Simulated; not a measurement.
# Nb2S2C, PBE: a self-consistent calculation at fixed positions

Program: an electronic-structure code (development build), plane waves with its own PAW datasets. The cell is strained, with displaced atoms. It was generated, and needn't be a real material.

## Input

Lengths are in Å, energies in eV and positions fractional. Keys for the starting density, mixing and convergence are left out.

```yaml
crystal:
  lattice:
    - [3.311671, -0.036, -0.035798]
    - [-1.687012, 2.8959, -0.011989]
    - [-0.093596, -0.090233, 8.227365]
  atoms:
    - { symbol: Nb, position: [0.345505, 0.692989, 0.153067] }
    - { symbol: Nb, position: [0.689408, 0.333708, 0.874366] }
    - { symbol: S, position: [0.346509, 0.643612, 0.663657] }
    - { symbol: S, position: [0.675361, 0.323915, 0.340219] }
    - { symbol: C, position: [0.010894, 0.01967, 0.983293] }
kpoints:
  mp_grid: { grid: [6, 6, 3], shift: [0.5, 0.0, 0.0] }
magnetization:
  spin_polarized: false
scf:
  occupations: { method: fermi_dirac }
  lower_state_search: "off"
hamiltonian:
  pseudopotentials: { kind: paw }
  xc: pbe
basis:
  ecutwfc: 420
```

## Result

- Free energy: -11163.4422 eV per cell, -2232.6884 eV per atom (its zero depends on the PAW datasets)
- Energy extrapolated to zero smearing: -11163.4147 eV per cell
- Valence electrons: 42
- k-points at the start of the run: 54
- Spin: not polarised

Electrons near each atom are the smooth valence density's integral over a sphere (radii in Å: Nb 1.40, S 1.32, C 1.06). The spheres may overlap, only waves up to 11 Å⁻¹ are summed, and the values aren't ionic charges.

| Atom | Electrons |
|---|---|
| Nb 1 | 11.52 |
| Nb 2 | 11.73 |
| S 3 | 5.29 |
| S 4 | 5.47 |
| C 5 | 4.03 |

Long-wave Fourier components of the smooth valence density, as its integral over the cell times exp(-iG·r), in electrons:

| h k l | d, Å | Re | Im |
|---|---|---|---|
| 0 0 1 | 8.225 | 13.0 | -0.83 |
| 0 0 2 | 4.112 | -3.59 | 1.25 |
| 1 -1 0 | 2.897 | -7.64 | 0.69 |
| 0 1 0 | 2.877 | -5.80 | -0.12 |
| 1 0 0 | 2.842 | -6.11 | 0.70 |
| 0 0 3 | 2.741 | -3.71 | 3.23 |
| 1 -1 -1 | 2.740 | -5.58 | -1.56 |
| 0 1 -1 | 2.734 | -5.24 | -0.04 |
| 1 -1 1 | 2.725 | 2.63 | 0.48 |
| 1 0 -1 | 2.712 | 4.59 | -0.37 |
| 0 1 1 | 2.697 | 5.15 | -1.08 |
| 1 0 1 | 2.662 | -5.00 | 2.00 |
| 0 1 -2 | 2.382 | -7.98 | -1.49 |
| 1 -1 -2 | 2.378 | -6.77 | -1.01 |

This state isn't known to be the ground state.
